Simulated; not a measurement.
# EuGeS4Li2, PBE: a self-consistent calculation at fixed positions

Program: an electronic-structure code (development build), plane waves with its own PAW datasets. The cell is disordered. It was generated, and needn't be a real material.

## Input

Lengths are in Å, energies in eV and positions fractional. Keys for the starting density, mixing and convergence are left out.

```yaml
crystal:
  lattice:
    - [5.728394, -0.170858, -0.290961]
    - [-0.588469, 6.0753, -0.173504]
    - [0.43546, -0.501927, 5.22889]
  atoms:
    - { symbol: Eu, position: [0.069044, 0.441884, 0.599103] }
    - { symbol: Ge, position: [0.836275, 0.123954, 0.122505] }
    - { symbol: S, position: [0.081424, 0.959646, 0.728789] }
    - { symbol: S, position: [0.80899, 0.724356, 0.257619] }
    - { symbol: S, position: [0.408672, 0.813072, 0.432736] }
    - { symbol: S, position: [0.393773, 0.193238, 0.196703] }
    - { symbol: Li, position: [0.431347, 0.788825, 0.941742] }
    - { symbol: Li, position: [0.587503, 0.162648, 0.698195] }
kpoints:
  mp_grid: { grid: [3, 3, 4], shift: [0.0, 0.5, 0.5] }
magnetization:
  spin_polarized: false
scf:
  occupations: { method: fermi_dirac }
  lower_state_search: "off"
hamiltonian:
  pseudopotentials: { kind: paw }
  xc: pbe
basis:
  ecutwfc: 420
```

## Result

- Free energy: -17075.6397 eV per cell, -2134.4550 eV per atom (its zero depends on the PAW datasets)
- Energy extrapolated to zero smearing: -17075.1597 eV per cell
- Valence electrons: 61
- k-points at the start of the run: 18
- Spin: not polarised

Electrons near each atom are the smooth valence density's integral over a sphere (radii in Å: Eu 1.40, Ge 1.40, S 1.32, Li 1.40). The spheres may overlap, only waves up to 11 Å⁻¹ are summed, and the values aren't ionic charges.

| Atom | Electrons |
|---|---|
| Eu 1 | 14.67 |
| Ge 2 | 12.62 |
| S 3 | 5.18 |
| S 4 | 5.10 |
| S 5 | 5.16 |
| S 6 | 5.13 |
| Li 7 | 2.57 |
| Li 8 | 2.57 |

Long-wave Fourier components of the smooth valence density, as its integral over the cell times exp(-iG·r), in electrons:

| h k l | d, Å | Re | Im |
|---|---|---|---|
| 0 1 0 | 6.009 | 5.20 | -7.50 |
| 1 0 0 | 5.693 | 12.8 | 1.44 |
| 0 0 1 | 5.225 | -4.41 | -3.87 |
| 1 -1 0 | 4.407 | -10.2 | 14.1 |
| 0 1 -1 | 4.218 | 14.9 | 3.72 |
| 1 1 0 | 3.904 | -3.19 | 1.59 |
| 1 0 1 | 3.886 | 6.45 | 16.5 |
| 1 0 -1 | 3.813 | -15.1 | 4.91 |
| 0 1 1 | 3.715 | 11.6 | -11.9 |
| 1 -1 1 | 3.564 | 7.37 | -5.15 |
| 1 1 -1 | 3.237 | 12.2 | 6.83 |
| 1 -1 -1 | 3.202 | 4.32 | 5.12 |
| 1 1 1 | 3.027 | 15.1 | -3.46 |
| 0 2 0 | 3.005 | 0.75 | -3.47 |

This state isn't known to be the ground state.
